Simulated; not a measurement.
# Al4Cu2Mg2, r2SCAN: a self-consistent calculation at fixed positions

Program: an electronic-structure code (development build), plane waves with its own PAW datasets. The cell is strained, with displaced atoms. It was generated, and needn't be a real material.

## Input

Lengths are in Å, energies in eV and positions fractional. Keys for the starting density, mixing and convergence are left out.

```yaml
crystal:
  lattice:
    - [4.065178, 0.028494, 0.143073]
    - [1.999687, -4.821428, 0.074859]
    - [-0.254058, 0.005109, -7.184771]
  atoms:
    - { symbol: Al, position: [0.37433, 0.315634, 0.944084] }
    - { symbol: Al, position: [0.628721, 0.709321, 0.445151] }
    - { symbol: Al, position: [0.648538, 0.737686, 0.056016] }
    - { symbol: Al, position: [0.347671, 0.272701, 0.552526] }
    - { symbol: Cu, position: [0.776249, 0.449063, 0.76389] }
    - { symbol: Cu, position: [0.199954, 0.537041, 0.244975] }
    - { symbol: Mg, position: [0.068054, 0.866992, 0.748977] }
    - { symbol: Mg, position: [0.936601, 0.141225, 0.249139] }
kpoints:
  mp_grid: { grid: [5, 4, 3], shift: [0.5, 0.0, 0.5] }
magnetization:
  spin_polarized: false
scf:
  occupations: { method: fermi_dirac, width: 0.0473 }
  lower_state_search: "off"
hamiltonian:
  pseudopotentials: { kind: paw }
  xc: r2scan
basis:
  ecutwfc: 500
```

## Result

- Free energy: -19277.8367 eV per cell, -2409.7296 eV per atom (its zero depends on the PAW datasets)
- Energy extrapolated to zero smearing: -19277.8310 eV per cell
- Valence electrons: 70
- k-points at the start of the run: 31
- Spin: not polarised

Electrons near each atom are the smooth valence density's integral over a sphere (radii in Å: Al 1.40, Cu 1.40, Mg 1.40). The spheres may overlap, only waves up to 11 Å⁻¹ are summed, and the values aren't ionic charges.

| Atom | Electrons |
|---|---|
| Al 1 | 2.14 |
| Al 2 | 2.03 |
| Al 3 | 2.08 |
| Al 4 | 2.02 |
| Cu 5 | 18.74 |
| Cu 6 | 18.76 |
| Mg 7 | 8.81 |
| Mg 8 | 8.86 |

Long-wave Fourier components of the smooth valence density, as the integral over the cell of the density times exp(-iG·r), in electrons:

| h k l | d, Å | Re | Im |
|---|---|---|---|
| 0 0 1 | 7.171 | 2.12 | -0.09 |
| 0 1 0 | 4.835 | -23.2 | -1.63 |
| 0 1 -1 | 4.013 | -0.32 | -0.95 |
| 0 1 1 | 4.005 | -3.61 | 0.39 |
| 1 0 0 | 3.760 | 19.1 | 0.35 |
| 1 1 0 | 3.723 | 12.6 | -0.31 |
| 0 0 2 | 3.586 | -43.5 | 1.59 |
| 1 0 -1 | 3.422 | 23.3 | 3.40 |
| 1 1 -1 | 3.396 | -22.9 | -4.51 |
| 1 0 1 | 3.245 | -22.3 | -1.28 |
| 1 1 1 | 3.219 | 23.1 | 3.31 |
| 0 1 -2 | 2.883 | 17.0 | 3.09 |
| 0 1 2 | 2.877 | 19.0 | -0.32 |
| 1 0 -2 | 2.683 | -16.1 | -0.06 |

This state isn't known to be the ground state.
